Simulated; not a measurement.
# TaGa3, HSE06: a self-consistent calculation at fixed positions

Program: an electronic-structure code (development build), plane waves with its own PAW datasets. The cell is strained, with displaced atoms. It was generated, and needn't be a real material.

## Input

Lengths are in Å, energies in eV and positions fractional. Keys for the starting density, mixing and convergence are left out.

```yaml
crystal:
  lattice:
    - [0.034862, 3.581203, 0.033178]
    - [3.713649, 0.034862, 0.013402]
    - [1.858742, 1.769626, -4.19574]
  atoms:
    - { symbol: Ta, position: [0.984926, 0.006685, 0.017803] }
    - { symbol: Ga, position: [0.483365, 0.490456, 0.998884] }
    - { symbol: Ga, position: [0.273458, 0.743355, 0.484943] }
    - { symbol: Ga, position: [0.717589, 0.245208, 0.548092] }
kpoints:
  mp_grid: { grid: [4, 3, 3], shift: [0, 0, 0] }
magnetization:
  spin_polarized: false
scf:
  occupations: { method: cold, width: 0.0179 }
hamiltonian:
  pseudopotentials: { kind: paw }
  xc: hse06
basis:
  ecutwfc: 420
```

## Result

The hybrid ran on the mesh above. Its free energy and density were then corrected to a 5×5×4 mesh, by adding the change that a PBE run showed between the two meshes.

- Free energy: -21283.2334 eV per cell, -5320.8084 eV per atom (its zero depends on the PAW datasets)
- Valence electrons: 52
- k-points at the start of the run: 19
- Spin: not polarised

Electrons near each atom are the smooth valence density's integral over a sphere (radii in Å: Ta 1.40, Ga 1.40). The spheres may overlap, only waves up to 11 Å⁻¹ are summed, and the values aren't ionic charges.

| Atom | Electrons |
|---|---|
| Ta 1 | 11.55 |
| Ga 2 | 12.63 |
| Ga 3 | 12.53 |
| Ga 4 | 12.56 |

Long-wave Fourier components of the smooth valence density, as its integral over the cell times exp(-iG·r), in electrons:

| h k l | d, Å | Re | Im |
|---|---|---|---|
| 0 0 1 | 4.218 | -1.11 | 1.22 |
| 0 1 0 | 3.407 | -2.20 | -0.93 |
| 0 1 1 | 3.390 | 1.75 | -2.09 |
| 1 0 0 | 3.318 | -5.50 | -0.39 |
| 1 0 1 | 3.274 | -2.59 | -1.15 |
| 1 1 1 | 2.602 | -3.03 | 1.77 |
| 1 -1 0 | 2.553 | -2.77 | 1.23 |
| 0 1 -1 | 2.249 | -6.28 | -0.53 |
| 0 1 2 | 2.234 | -9.41 | -0.64 |
| 1 1 0 | 2.233 | 26.5 | 2.41 |
| 1 0 -1 | 2.232 | 2.00 | 0.83 |
| 1 1 2 | 2.197 | 25.7 | -1.44 |
| 1 0 2 | 2.192 | -0.25 | -1.98 |
| 1 -1 -1 | 2.192 | 25.1 | 2.59 |

This state isn't known to be the ground state.
